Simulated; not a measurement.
# Pt2Cu2As2Se4, r2SCAN: a self-consistent calculation at fixed positions

Program: an electronic-structure code (development build), plane waves with its own PAW datasets. The cell is a known structure type with other elements put in, then strained and with its atoms displaced. It was generated, and needn't be a real material.

## Input

Lengths are in Å, energies in eV and positions fractional. Keys for the starting density, mixing and convergence are left out.

```yaml
crystal:
  lattice:
    - [-6.056801, -0.057257, -0.055794]
    - [0.03581, 0.017504, 3.911039]
    - [0.095572, 8.058142, 1.992513]
  atoms:
    - { symbol: Pt, position: [0.768157, 0.854256, 0.369082] }
    - { symbol: Pt, position: [0.239834, 0.211859, 0.635665] }
    - { symbol: Cu, position: [0.764601, 0.607257, 0.902888] }
    - { symbol: Cu, position: [0.259331, 0.494267, 0.098469] }
    - { symbol: As, position: [0.11753, 0.814047, 0.459471] }
    - { symbol: As, position: [0.664908, 0.331783, 0.539342] }
    - { symbol: Se, position: [0.335915, 0.596671, 0.830681] }
    - { symbol: Se, position: [0.847582, 0.465479, 0.175547] }
    - { symbol: Se, position: [0.345413, 0.920741, 0.236904] }
    - { symbol: Se, position: [0.866056, 0.178755, 0.7756] }
kpoints:
  mp_grid: { grid: [3, 5, 3], shift: [0.5, 0.0, 0.0] }
magnetization:
  spin_polarized: false
scf:
  occupations: { method: fermi_dirac }
  lower_state_search: "off"
hamiltonian:
  pseudopotentials: { kind: paw }
  xc: r2scan
basis:
  ecutwfc: 500
```

## Result

- Free energy: -69980.0510 eV per cell, -6998.0051 eV per atom (its zero depends on the PAW datasets)
- Energy extrapolated to zero smearing: -69980.0207 eV per cell
- Valence electrons: 168
- k-points at the start of the run: 23
- Spin: not polarised

Electrons near each atom are the smooth valence density's integral over a sphere (radii in Å: Pt 1.40, Cu 1.40, As 1.40, Se 1.40). The spheres may overlap, only waves up to 11 Å⁻¹ are summed, and the values aren't ionic charges.

| Atom | Electrons |
|---|---|
| Pt 1 | 17.39 |
| Pt 2 | 17.10 |
| Cu 3 | 18.84 |
| Cu 4 | 18.87 |
| As 5 | 14.58 |
| As 6 | 14.39 |
| Se 7 | 15.21 |
| Se 8 | 15.24 |
| Se 9 | 15.30 |
| Se 10 | 15.37 |

Long-wave Fourier components of the smooth valence density, as its integral over the cell times exp(-iG·r), in electrons:

| h k l | d, Å | Re | Im |
|---|---|---|---|
| 0 0 1 | 8.048 | -1.93 | -0.32 |
| 1 0 0 | 6.055 | 8.74 | 0.60 |
| 1 0 -1 | 4.883 | 0.55 | -2.94 |
| 1 0 1 | 4.795 | -6.82 | -1.97 |
| 0 0 2 | 4.024 | -10.0 | 2.60 |
| 0 1 1 | 3.808 | -13.9 | 1.96 |
| 0 1 0 | 3.792 | -24.7 | 6.81 |
| 1 0 -2 | 3.381 | 33.1 | 1.36 |
| 1 0 2 | 3.322 | -32.0 | 5.91 |
| 1 -1 -1 | 3.256 | 7.21 | 3.42 |
| 1 -1 0 | 3.233 | -1.30 | -3.65 |
| 1 1 0 | 3.195 | 6.21 | -6.84 |
| 1 1 1 | 3.192 | -7.09 | 8.41 |
| 0 1 2 | 3.174 | -55.1 | 19.2 |

This state isn't known to be the ground state.
